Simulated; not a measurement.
# NaBeH3, Hartree-Fock: a self-consistent calculation at fixed positions

Program: an electronic-structure code (development build), plane waves with its own PAW datasets. The cell is strained, with displaced atoms. It was generated, and needn't be a real material.

## Input

Lengths are in Å, energies in eV and positions fractional. Keys for the starting density, mixing and convergence are left out.

```yaml
crystal:
  lattice:
    - [3.328511, -0.019, -0.004536]
    - [-0.019, 3.298093, 0.007594]
    - [-0.004536, 0.007594, 3.251753]
  atoms:
    - { symbol: Na, position: [0.48085, 0.512928, 0.553607] }
    - { symbol: Be, position: [0.021039, 0.035675, 0.991273] }
    - { symbol: H, position: [0.010944, 0.984862, 0.46794] }
    - { symbol: H, position: [0.499129, 0.009188, 0.984385] }
    - { symbol: H, position: [0.010934, 0.509465, 0.980856] }
kpoints:
  mp_grid: { grid: [4, 4, 4], shift: [0, 0, 0] }
magnetization:
  spin_polarized: false
scf:
  occupations: { method: fermi_dirac, width: 0.0126 }
hamiltonian:
  pseudopotentials: { kind: paw }
  xc: hf
basis:
  ecutwfc: 420
```

## Result

The hybrid ran on the mesh above. Its free energy and density were then corrected to a 5×6×6 mesh, by adding the change that a PBE run showed between the two meshes.

- Free energy: -1613.3800 eV per cell, -322.6760 eV per atom (its zero depends on the PAW datasets)
- Valence electrons: 14
- k-points at the start of the run: 36
- Spin: not polarised

Electrons near each atom are the smooth valence density's integral over a sphere (radii in Å: Na 1.40, Be 1.31, H 0.66). The spheres may overlap, only waves up to 11 Å⁻¹ are summed, and the values aren't ionic charges.

| Atom | Electrons |
|---|---|
| Na 1 | 8.47 |
| Be 2 | 2.11 |
| H 3 | 0.76 |
| H 4 | 0.76 |
| H 5 | 0.76 |

Long-wave Fourier components of the smooth valence density, as its integral over the cell times exp(-iG·r), in electrons:

| h k l | d, Å | Re | Im |
|---|---|---|---|
| 1 0 0 | 3.328 | -5.44 | -1.07 |
| 0 1 0 | 3.298 | -5.47 | 0.47 |
| 0 0 1 | 3.252 | -5.07 | 2.33 |
| 1 -1 0 | 2.356 | 5.30 | 1.08 |
| 1 1 0 | 2.329 | 5.37 | 0.24 |
| 1 0 -1 | 2.329 | 4.80 | 2.70 |
| 1 0 1 | 2.323 | 5.25 | -1.46 |
| 0 1 1 | 2.321 | 4.89 | -2.69 |
| 0 1 -1 | 2.310 | 5.16 | 1.52 |
| 1 -1 -1 | 1.913 | -5.92 | -2.37 |
| 1 -1 1 | 1.903 | -6.60 | 0.52 |
| 1 1 1 | 1.895 | -6.40 | 1.31 |
| 1 1 -1 | 1.892 | -6.25 | -1.62 |
| 2 0 0 | 1.664 | 5.53 | 1.00 |

This state isn't known to be the ground state.
